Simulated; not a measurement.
# SeCr, HSE06: a self-consistent calculation at fixed positions

Program: an electronic-structure code (development build), plane waves with its own PAW datasets. The cell is a known structure type with other elements put in, at an estimated volume. It was generated, and needn't be a real material.

## Input

Lengths are in Å, energies in eV and positions fractional. Keys for the starting density, mixing and convergence are left out.

```yaml
crystal:
  lattice:
    - [0.0, 2.798955, 2.798955]
    - [2.798955, 0.0, 2.798955]
    - [2.798955, 2.798955, 0.0]
  atoms:
    - { symbol: Se, position: [0.0, 0.0, 0.0] }
    - { symbol: Cr, position: [0.25, 0.25, 0.25], spin: 3.0 }
kpoints:
  mp_grid: { grid: [3, 3, 3], shift: [0, 0, 0] }
magnetization:
  spin_polarized: true
scf:
  occupations: { method: fermi_dirac }
hamiltonian:
  pseudopotentials: { kind: paw }
  xc: hse06
basis:
  ecutwfc: 420
```

## Result

The hybrid ran on the mesh above. Its free energy and density were then corrected to a 6×6×6 mesh, by adding the change that a PBE run showed between the two meshes.

- Free energy: -8848.1902 eV per cell, -4424.0951 eV per atom (its zero depends on the PAW datasets)
- Valence electrons: 30
- k-points at the start of the run: 4
- Spin: collinear
- Total spin moment of the cell: about 3.9 μB

Electrons near each atom are the smooth valence density's integral over a sphere (radii in Å: Se 1.40, Cr 1.40). The spheres may overlap, only waves up to 11 Å⁻¹ are summed, and the values aren't ionic charges. The spin moments are the program's own, from other spheres that don't overlap.

| Atom | Electrons | Spin moment, μB |
|---|---|---|
| Se 1 | 15.30 | -0.18 |
| Cr 2 | 13.32 | 3.53 |

Long-wave Fourier components of the smooth valence density, as the integral over the cell of the density times exp(-iG·r), in electrons:

| h k l | d, Å | Re | Im |
|---|---|---|---|
| 0 0 1 | 3.232 | 11.4 | -9.82 |
| 0 1 0 | 3.232 | 11.4 | -9.82 |
| 1 0 0 | 3.232 | 11.4 | -9.82 |
| 1 1 1 | 3.232 | 11.4 | 9.82 |
| 0 1 1 | 2.799 | 1.41 | 0.00 |
| 1 0 1 | 2.799 | 1.41 | 0.00 |
| 1 1 0 | 2.799 | 1.41 | 0.00 |
| 0 1 -1 | 1.979 | 14.3 | 0.00 |
| 1 0 -1 | 1.979 | 14.3 | 0.00 |
| 1 1 2 | 1.979 | 14.3 | 0.00 |
| 1 -1 0 | 1.979 | 14.3 | 0.00 |
| 1 2 1 | 1.979 | 14.3 | 0.00 |
| 2 1 1 | 1.979 | 14.3 | 0.00 |
| 1 1 -1 | 1.688 | 6.41 | -5.44 |

This state isn't known to be the ground state. The atoms' spin moments are those before the correction to the finer mesh.
